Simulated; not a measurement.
# SeH4, r2SCAN: a self-consistent calculation at fixed positions

Program: an electronic-structure code (development build), plane waves with its own PAW datasets. The system is an isolated atom, molecule or cluster in a periodic box.

## Input

Lengths are in Å, energies in eV and positions fractional. Keys for the starting density, mixing and convergence are left out.

```yaml
crystal:
  lattice:
    - [13.881134, 0.0, 0.0]
    - [0.0, 13.853685, 0.0]
    - [0.0, 0.0, 14.054601]
  atoms:
    - { symbol: Se, position: [0.522781576, 0.515509624, 0.500740374] }
    - { symbol: H, position: [0.527149192, 0.572069446, 0.578186891] }
    - { symbol: H, position: [0.572915651, 0.427930554, 0.52201177] }
    - { symbol: H, position: [0.560681058, 0.559859576, 0.421813109] }
    - { symbol: H, position: [0.427084349, 0.489919884, 0.478050995] }
kpoints:
  mp_grid: { grid: [1, 1, 1], shift: [0.0, 0.0, 0.0] }
magnetization:
  spin_polarized: false
scf:
  occupations: { method: fermi_dirac, width: 0.0204 }
  lower_state_search: "off"
hamiltonian:
  pseudopotentials: { kind: paw }
  xc: r2scan
basis:
  ecutwfc: 500
```

## Result

- Free energy: -5532.5481 eV per cell, -1106.5096 eV per atom (its zero depends on the PAW datasets)
- Energy extrapolated to zero smearing: -5532.5481 eV per cell
- Valence electrons: 20
- k-points at the start of the run: 1
- Spin: not polarised

Electrons near each atom are the smooth valence density's integral over a sphere (radii in Å: Se 1.40, H 0.66). The spheres may overlap, only waves up to 11 Å⁻¹ are summed, and the values aren't ionic charges.

| Atom | Electrons |
|---|---|
| Se 1 | 15.86 |
| H 2 | 0.80 |
| H 3 | 0.73 |
| H 4 | 0.77 |
| H 5 | 0.73 |

Long-wave Fourier components of the smooth valence density, as its integral over the cell times exp(-iG·r), in electrons:

| h k l | d, Å | Re | Im |
|---|---|---|---|
| 0 0 1 | 14.055 | -19.2 | 0.07 |
| 1 0 0 | 13.881 | -19.0 | 2.74 |
| 0 1 0 | 13.854 | -19.0 | 1.78 |
| 1 0 1 | 9.876 | 18.1 | -2.70 |
| 1 0 -1 | 9.876 | 18.3 | -2.50 |
| 0 1 1 | 9.866 | 18.4 | -1.66 |
| 0 1 -1 | 9.866 | 18.3 | -1.60 |
| 1 1 0 | 9.806 | 17.9 | -4.31 |
| 1 -1 0 | 9.806 | 18.3 | -0.80 |
| 1 1 1 | 8.042 | -17.2 | 4.18 |
| 1 1 -1 | 8.042 | -17.3 | 3.91 |
| 1 -1 1 | 8.042 | -17.6 | 0.81 |
| 1 -1 -1 | 8.042 | -17.7 | 0.84 |
| 0 0 2 | 7.027 | 17.1 | -0.13 |

This state isn't known to be the ground state.
